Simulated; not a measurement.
# P8Pa6, r2SCAN: a self-consistent calculation at fixed positions

Program: an electronic-structure code (development build), plane waves with its own PAW datasets. The cell is strained, with displaced atoms. It was generated, and needn't be a real material.

## Input

Lengths are in Å, energies in eV and positions fractional. Keys for the starting density, mixing and convergence are left out.

```yaml
crystal:
  lattice:
    - [-4.202059, 4.503345, 4.16785]
    - [4.191753, -4.253307, 3.907505]
    - [4.14091, 4.192158, -3.917812]
  atoms:
    - { symbol: P, position: [0.168185, 0.184918, 0.19931] }
    - { symbol: P, position: [0.808657, 0.496765, 0.986746] }
    - { symbol: P, position: [0.47681, 0.00021, 0.335179] }
    - { symbol: P, position: [0.978021, 0.829079, 0.477266] }
    - { symbol: P, position: [0.370314, 0.472751, 0.999495] }
    - { symbol: P, position: [0.674592, 0.718749, 0.662855] }
    - { symbol: P, position: [0.990186, 0.306895, 0.505386] }
    - { symbol: P, position: [0.427001, 0.92737, 0.83052] }
    - { symbol: Pa, position: [0.29234, 0.672626, 0.363155] }
    - { symbol: Pa, position: [0.447594, 0.290113, 0.623942] }
    - { symbol: Pa, position: [0.768897, 0.885075, 0.145144] }
    - { symbol: Pa, position: [0.108792, 0.76641, 0.876717] }
    - { symbol: Pa, position: [0.575868, 0.31026, 0.189351] }
    - { symbol: Pa, position: [0.891564, 0.113926, 0.727103] }
kpoints:
  mp_grid: { grid: [3, 3, 3], shift: [0.0, 0.5, 0.0] }
magnetization:
  spin_polarized: false
scf:
  occupations: { method: fermi_dirac }
  lower_state_search: "off"
hamiltonian:
  pseudopotentials: { kind: paw }
  xc: r2scan
basis:
  ecutwfc: 500
```

## Result

- Free energy: -88030.9017 eV per cell, -6287.9215 eV per atom (its zero depends on the PAW datasets)
- Energy extrapolated to zero smearing: -88030.6223 eV per cell
- Valence electrons: 118
- k-points at the start of the run: 14
- Spin: not polarised

Electrons near each atom are the smooth valence density's integral over a sphere (radii in Å: P 1.39, Pa 1.40). The spheres may overlap, only waves up to 11 Å⁻¹ are summed, and the values aren't ionic charges.

| Atom | Electrons |
|---|---|
| P 1 | 4.79 |
| P 2 | 4.88 |
| P 3 | 5.35 |
| P 4 | 4.73 |
| P 5 | 4.80 |
| P 6 | 4.96 |
| P 7 | 4.79 |
| P 8 | 5.03 |
| Pa 9 | 9.85 |
| Pa 10 | 9.83 |
| Pa 11 | 9.78 |
| Pa 12 | 9.83 |
| Pa 13 | 9.86 |
| Pa 14 | 9.90 |

Long-wave Fourier components of the smooth valence density, as the integral over the cell of the density times exp(-iG·r), in electrons:

| h k l | d, Å | Re | Im |
|---|---|---|---|
| 1 0 0 | 6.093 | -5.05 | 0.93 |
| 1 -1 0 | 6.055 | 3.20 | -3.30 |
| 0 0 1 | 5.970 | 0.96 | -1.25 |
| 1 0 -1 | 5.800 | 3.05 | -4.74 |
| 0 1 0 | 5.789 | 6.08 | 0.85 |
| 0 1 -1 | 5.741 | -1.97 | 2.53 |
| 1 -1 1 | 4.341 | 2.33 | -5.03 |
| 1 -1 -1 | 4.166 | -0.45 | -6.53 |
| 1 1 -1 | 4.032 | -4.00 | -1.65 |
| 2 -1 0 | 3.567 | -1.97 | 18.8 |
| 1 0 1 | 3.530 | 1.25 | 11.8 |
| 2 -1 -1 | 3.458 | -2.75 | 9.34 |
| 2 0 -1 | 3.425 | -1.79 | -15.4 |
| 0 1 1 | 3.421 | 0.65 | 6.25 |

This state isn't known to be the ground state.
